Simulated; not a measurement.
# Rb2KF6V, PBEsol +U: a self-consistent calculation at fixed positions

Program: an electronic-structure code (development build), plane waves with its own PAW datasets. The cell is strained, with displaced atoms. It was generated, and needn't be a real material.

## Input

Lengths are in Å, energies in eV and positions fractional. Keys for the starting density, mixing and convergence are left out.

```yaml
crystal:
  lattice:
    - [-0.112047, 4.407788, 4.553771]
    - [4.300308, 0.013562, 4.428163]
    - [4.325639, 4.30751, -0.011769]
  atoms:
    - { symbol: Rb, position: [0.276307, 0.275399, 0.236807] }
    - { symbol: Rb, position: [0.750805, 0.773315, 0.723185] }
    - { symbol: K, position: [0.493125, 0.533148, 0.472682] }
    - { symbol: F, position: [0.769131, 0.223921, 0.226073] }
    - { symbol: F, position: [0.209698, 0.796555, 0.247799] }
    - { symbol: F, position: [0.210186, 0.785688, 0.781336] }
    - { symbol: F, position: [0.806357, 0.196986, 0.806282] }
    - { symbol: F, position: [0.216593, 0.244395, 0.776068] }
    - { symbol: F, position: [0.785954, 0.804427, 0.228535] }
    - { symbol: V, position: [0.991664, 0.010895, 0.034794] }
kpoints:
  mp_grid: { grid: [4, 4, 4], shift: [0.0, 0.5, 0.0] }
magnetization:
  spin_polarized: true
scf:
  occupations: { method: fermi_dirac, width: 0.093 }
hamiltonian:
  pseudopotentials: { kind: paw }
  xc: pbesol
  hubbard:
    projectors: all-electron-ortho-atomic
    sites: [{ species: V, l: d, u_eff: 1.6 }, { species: F, l: p, u_eff: 0.0 }]
    v: [{ species: [V, F], l: [d, p], v: 0.99, r_cut: 2.132 }]
basis:
  ecutwfc: 420
```

## Result

- Free energy: -15649.0669 eV per cell, -1564.9067 eV per atom (its zero depends on the PAW datasets)
- Energy extrapolated to zero smearing: -15649.0666 eV per cell
- Valence electrons: 82
- k-points at the start of the run: 32
- Spin: collinear
- Total spin moment of the cell: about 2.0 μB

Electrons near each atom are the smooth valence density's integral over a sphere (radii in Å: Rb 1.40, K 1.40, F 0.96, V 1.40). The spheres may overlap, only waves up to 11 Å⁻¹ are summed, and the values aren't ionic charges. The spin moments are the program's own, from other spheres that don't overlap.

| Atom | Electrons | Spin moment, μB |
|---|---|---|
| Rb 1 | 7.44 | 0.00 |
| Rb 2 | 7.45 | 0.00 |
| K 3 | 7.99 | 0.00 |
| F 4 | 6.77 | 0.01 |
| F 5 | 6.75 | 0.01 |
| F 6 | 6.68 | 0.00 |
| F 7 | 6.74 | 0.01 |
| F 8 | 6.68 | 0.01 |
| F 9 | 6.74 | 0.03 |
| V 10 | 13.67 | 1.36 |

Long-wave Fourier components of the smooth valence density, as its integral over the cell times exp(-iG·r), in electrons:

| h k l | d, Å | Re | Im |
|---|---|---|---|
| 1 0 0 | 5.215 | 11.8 | 0.17 |
| 0 0 1 | 5.059 | 9.45 | -3.92 |
| 1 1 1 | 5.041 | 12.9 | -3.65 |
| 0 1 0 | 5.024 | 12.6 | 0.39 |
| 1 1 0 | 4.494 | 18.9 | 3.57 |
| 0 1 1 | 4.367 | 17.5 | -6.14 |
| 1 0 1 | 4.349 | 19.0 | 1.96 |
| 1 0 -1 | 3.181 | 12.3 | 0.06 |
| 2 1 1 | 3.166 | 13.9 | 2.21 |
| 1 -1 0 | 3.112 | 13.8 | 4.19 |
| 0 1 -1 | 3.087 | 12.5 | -3.53 |
| 1 2 1 | 3.085 | 12.2 | -4.31 |
| 1 1 2 | 3.052 | 11.7 | -0.85 |
| 2 1 0 | 2.743 | 3.06 | 1.44 |

This state isn't known to be the ground state.
